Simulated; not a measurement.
# Ga6Mg6La6, PBE: a self-consistent calculation at fixed positions

Program: an electronic-structure code (development build), plane waves with its own PAW datasets. The cell is a slab in vacuum. It was generated, and needn't be a real material.

## Input

Lengths are in Å, energies in eV and positions fractional. Keys for the starting density, mixing and convergence are left out.

```yaml
crystal:
  lattice:
    - [7.561227, 0.0, 0.0]
    - [4.143754, 6.51131, 0.0]
    - [0.0, 0.0, 17.256783]
  atoms:
    - { symbol: Ga, position: [0.661845, 0.666503, 0.065242] }
    - { symbol: Ga, position: [0.708823, 0.597533, 0.331485] }
    - { symbol: Ga, position: [0.325734, 0.325879, 0.0651] }
    - { symbol: Ga, position: [0.37131, 0.270103, 0.33092] }
    - { symbol: Ga, position: [0.021801, 0.961777, 0.199573] }
    - { symbol: Ga, position: [0.045891, 0.91774, 0.458825] }
    - { symbol: Mg, position: [0.240274, 0.998393, 0.063343] }
    - { symbol: Mg, position: [0.289506, 0.930953, 0.333037] }
    - { symbol: Mg, position: [0.986236, 0.760426, 0.066707] }
    - { symbol: Mg, position: [0.024992, 0.709079, 0.332924] }
    - { symbol: Mg, position: [0.762049, 0.227325, 0.063905] }
    - { symbol: Mg, position: [0.806001, 0.185572, 0.332083] }
    - { symbol: La, position: [0.60065, 0.962318, 0.202034] }
    - { symbol: La, position: [0.634292, 0.919264, 0.467549] }
    - { symbol: La, position: [0.006243, 0.383156, 0.191695] }
    - { symbol: La, position: [0.050928, 0.343491, 0.466418] }
    - { symbol: La, position: [0.448227, 0.547174, 0.202801] }
    - { symbol: La, position: [0.459425, 0.5018, 0.466315] }
kpoints:
  mp_grid: { grid: [3, 3, 1], shift: [0.0, 0.0, 0.0] }
magnetization:
  spin_polarized: false
scf:
  occupations: { method: fermi_dirac }
  lower_state_search: "off"
hamiltonian:
  pseudopotentials: { kind: paw }
  xc: pbe
basis:
  ecutwfc: 420
```

## Result

- Free energy: -71743.3333 eV per cell, -3985.7407 eV per atom (its zero depends on the PAW datasets)
- Energy extrapolated to zero smearing: -71743.0221 eV per cell
- Valence electrons: 204
- k-points at the start of the run: 5
- Spin: not polarised

Electrons near each atom are the smooth valence density's integral over a sphere (radii in Å: Ga 1.40, Mg 1.40, La 1.40). The spheres may overlap, only waves up to 11 Å⁻¹ are summed, and the values aren't ionic charges.

| Atom | Electrons |
|---|---|
| Ga 1 | 11.85 |
| Ga 2 | 12.07 |
| Ga 3 | 11.81 |
| Ga 4 | 12.01 |
| Ga 5 | 12.01 |
| Ga 6 | 11.96 |
| Mg 7 | 8.84 |
| Mg 8 | 8.95 |
| Mg 9 | 8.83 |
| Mg 10 | 8.95 |
| Mg 11 | 8.85 |
| Mg 12 | 8.96 |
| La 13 | 8.24 |
| La 14 | 8.19 |
| La 15 | 8.25 |
| La 16 | 8.19 |
| La 17 | 8.23 |
| La 18 | 8.19 |

Long-wave Fourier components of the smooth valence density, as the integral over the cell of the density times exp(-iG·r), in electrons:

| h k l | d, Å | Re | Im |
|---|---|---|---|
| 0 0 1 | 17.257 | -5.94 | -122 |
| 0 0 2 | 8.628 | 12.9 | 0.50 |
| 1 1 0 | 6.695 | 6.13 | 0.09 |
| 0 1 0 | 6.511 | 7.66 | 3.84 |
| 1 0 0 | 6.379 | 8.11 | 0.00 |
| 1 1 1 | 6.242 | -6.47 | -6.80 |
| 1 1 -1 | 6.242 | -4.40 | 2.10 |
| 0 1 1 | 6.092 | -0.84 | -7.41 |
| 0 1 -1 | 6.092 | -4.63 | 1.92 |
| 1 0 1 | 5.983 | -2.96 | -3.17 |
| 1 0 -1 | 5.983 | -4.95 | 6.36 |
| 0 0 3 | 5.752 | 9.70 | -47.7 |
| 1 1 2 | 5.290 | -2.41 | 3.11 |
| 1 1 -2 | 5.290 | -1.13 | 1.52 |

This state isn't known to be the ground state.
